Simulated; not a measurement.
# MnNbF6, PBE: a self-consistent calculation at fixed positions

Program: an electronic-structure code (development build), plane waves with its own PAW datasets. The cell is strained, with displaced atoms. It was generated, and needn't be a real material.

## Input

Lengths are in Å, energies in eV and positions fractional. Keys for the starting density, mixing and convergence are left out.

```yaml
crystal:
  lattice:
    - [5.392403, 0.07572, 0.006309]
    - [-2.630626, 4.650824, -0.041407]
    - [-0.038094, -3.165155, 4.931854]
  atoms:
    - { symbol: Mn, position: [0.56828, 0.098152, 0.514224], spin: 4.5, spin_axis: [-0.0065, -0.5401, 0.84157] }
    - { symbol: Nb, position: [0.071418, 0.06745, 0.01837], spin: -1, spin_axis: [-0.0065, -0.5401, 0.84157] }
    - { symbol: F, position: [0.362995, 0.537704, 0.301242] }
    - { symbol: F, position: [0.755879, 0.093091, 0.20851] }
    - { symbol: F, position: [0.137227, 0.895498, 0.254372] }
    - { symbol: F, position: [0.605552, 0.446253, 0.71743] }
    - { symbol: F, position: [0.18503, 0.875207, 0.730787] }
    - { symbol: F, position: [0.898824, 0.130327, 0.760359] }
kpoints:
  mp_grid: { grid: [4, 5, 4], shift: [0.5, 0.5, 0.5] }
magnetization:
  noncollinear: true
  spin_orbit: false
scf:
  occupations: { method: methfessel_paxton, width: 0.0717 }
hamiltonian:
  pseudopotentials: { kind: paw }
  xc: pbe
basis:
  ecutwfc: 420
```

## Result

- Free energy: -13303.9794 eV per cell, -1662.9974 eV per atom (its zero depends on the PAW datasets)
- Energy extrapolated to zero smearing: -13303.9794 eV per cell
- Valence electrons: 70
- k-points at the start of the run: 40
- Spin: spinor wavefunctions
- Total spin moment of the cell: about (0.0, -2.2, 3.4) μB

Electrons near each atom are the smooth valence density's integral over a sphere (radii in Å: Mn 1.40, Nb 1.40, F 0.96). The spheres may overlap, only waves up to 11 Å⁻¹ are summed, and the values aren't ionic charges. The spin moments are the program's own, under a smooth weight round each atom that overlaps its neighbours', so an atom can show some of a neighbour's spin and they needn't add up to the total.

| Atom | Electrons | Spin moment (x, y, z), μB |
|---|---|---|
| Mn 1 | 15.45 | -0.03, -2.20, 3.43 |
| Nb 2 | 11.80 | 0.00, 0.29, -0.46 |
| F 3 | 6.73 | 0.00, 0.00, 0.00 |
| F 4 | 6.72 | 0.00, -0.08, 0.13 |
| F 5 | 6.69 | 0.00, -0.03, 0.04 |
| F 6 | 6.93 | -0.01, -0.45, 0.69 |
| F 7 | 6.77 | 0.00, -0.01, 0.01 |
| F 8 | 6.73 | 0.00, -0.02, 0.04 |

Long-wave Fourier components of the smooth valence density, as the integral over the cell of the density times exp(-iG·r), in electrons:

| h k l | d, Å | Re | Im |
|---|---|---|---|
| 0 0 1 | 4.906 | -5.29 | 0.34 |
| 1 0 0 | 4.496 | -0.08 | -0.22 |
| 0 1 -1 | 4.487 | -2.01 | 2.97 |
| 1 -1 0 | 4.393 | -1.22 | -2.68 |
| 1 0 -1 | 3.990 | 26.2 | -5.49 |
| 1 -1 1 | 3.929 | 26.3 | 3.80 |
| 0 1 0 | 3.924 | 23.8 | -10.6 |
| 0 1 -2 | 2.917 | 10.6 | -1.85 |
| 1 0 1 | 2.896 | 11.8 | -3.66 |
| 1 -1 -1 | 2.863 | 6.64 | 3.45 |
| 1 1 -1 | 2.737 | -2.30 | -14.2 |
| 2 -1 0 | 2.695 | 1.22 | -6.45 |
| 1 -2 1 | 2.671 | -0.87 | 9.18 |
| 1 0 -2 | 2.506 | -11.2 | 2.45 |

This state isn't known to be the ground state.
